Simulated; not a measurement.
# AgN2Fe, HSE06: a self-consistent calculation at fixed positions

Program: an electronic-structure code (development build), plane waves with its own PAW datasets. The cell is a known structure type with other elements put in, then strained and with its atoms displaced. It was generated, and needn't be a real material.

## Input

Lengths are in Å, energies in eV and positions fractional. Keys for the starting density, mixing and convergence are left out.

```yaml
crystal:
  lattice:
    - [3.094602, -0.05902, -0.049063]
    - [-1.598414, 2.602355, 0.062029]
    - [-1.664377, 0.975406, 6.433353]
  atoms:
    - { symbol: Ag, position: [0.009005, 0.006472, 0.980516] }
    - { symbol: "N", position: [0.083639, 0.923925, 0.350903] }
    - { symbol: "N", position: [0.899132, 0.006332, 0.699802] }
    - { symbol: Fe, position: [0.496366, 0.498007, 0.485169], spin: 4.0 }
kpoints:
  mp_grid: { grid: [7, 7, 3], shift: [0, 0, 0] }
magnetization:
  spin_polarized: true
scf:
  occupations: { method: fermi_dirac }
hamiltonian:
  pseudopotentials: { kind: paw }
  xc: hse06
basis:
  ecutwfc: 420
```

## Result

- Free energy: -12836.0856 eV per cell, -3209.0214 eV per atom (its zero depends on the PAW datasets)
- Energy extrapolated to zero smearing: -12836.0737 eV per cell
- Valence electrons: 45
- k-points at the start of the run: 74
- Spin: collinear
- Total spin moment of the cell: about 3.0 μB

Electrons near each atom are the smooth valence density's integral over a sphere (radii in Å: Ag 1.40, N 1.02, Fe 1.40). The spheres may overlap, only waves up to 11 Å⁻¹ are summed, and the values aren't ionic charges. The spin moments are the program's own, from other spheres that don't overlap.

| Atom | Electrons | Spin moment, μB |
|---|---|---|
| Ag 1 | 18.37 | -0.10 |
| N 2 | 4.90 | 0.03 |
| N 3 | 4.78 | -0.54 |
| Fe 4 | 16.10 | 3.30 |

Long-wave Fourier components of the smooth valence density, as its integral over the cell times exp(-iG·r), in electrons:

| h k l | d, Å | Re | Im |
|---|---|---|---|
| 0 0 1 | 6.392 | -1.62 | 1.39 |
| 0 0 2 | 3.196 | 20.2 | 6.70 |
| 1 -1 -1 | 2.684 | 3.18 | -0.71 |
| 1 0 0 | 2.578 | 5.81 | -0.63 |
| 1 -1 0 | 2.568 | 25.1 | -0.73 |
| 0 1 0 | 2.539 | 6.28 | 0.65 |
| 1 0 -1 | 2.522 | 21.2 | -2.42 |
| 0 1 1 | 2.500 | 19.4 | 1.76 |
| 1 -1 -2 | 2.392 | 14.3 | -5.21 |
| 1 0 1 | 2.278 | 14.7 | 2.15 |
| 0 1 -1 | 2.240 | 15.6 | -3.47 |
| 1 0 -2 | 2.167 | -3.89 | -2.92 |
| 1 -1 1 | 2.164 | -3.97 | 1.53 |
| 0 1 2 | 2.163 | -3.09 | 0.58 |

This state isn't known to be the ground state. A hybrid can settle in a wrong state on a partly filled d or f shell, so these values are doubtful.
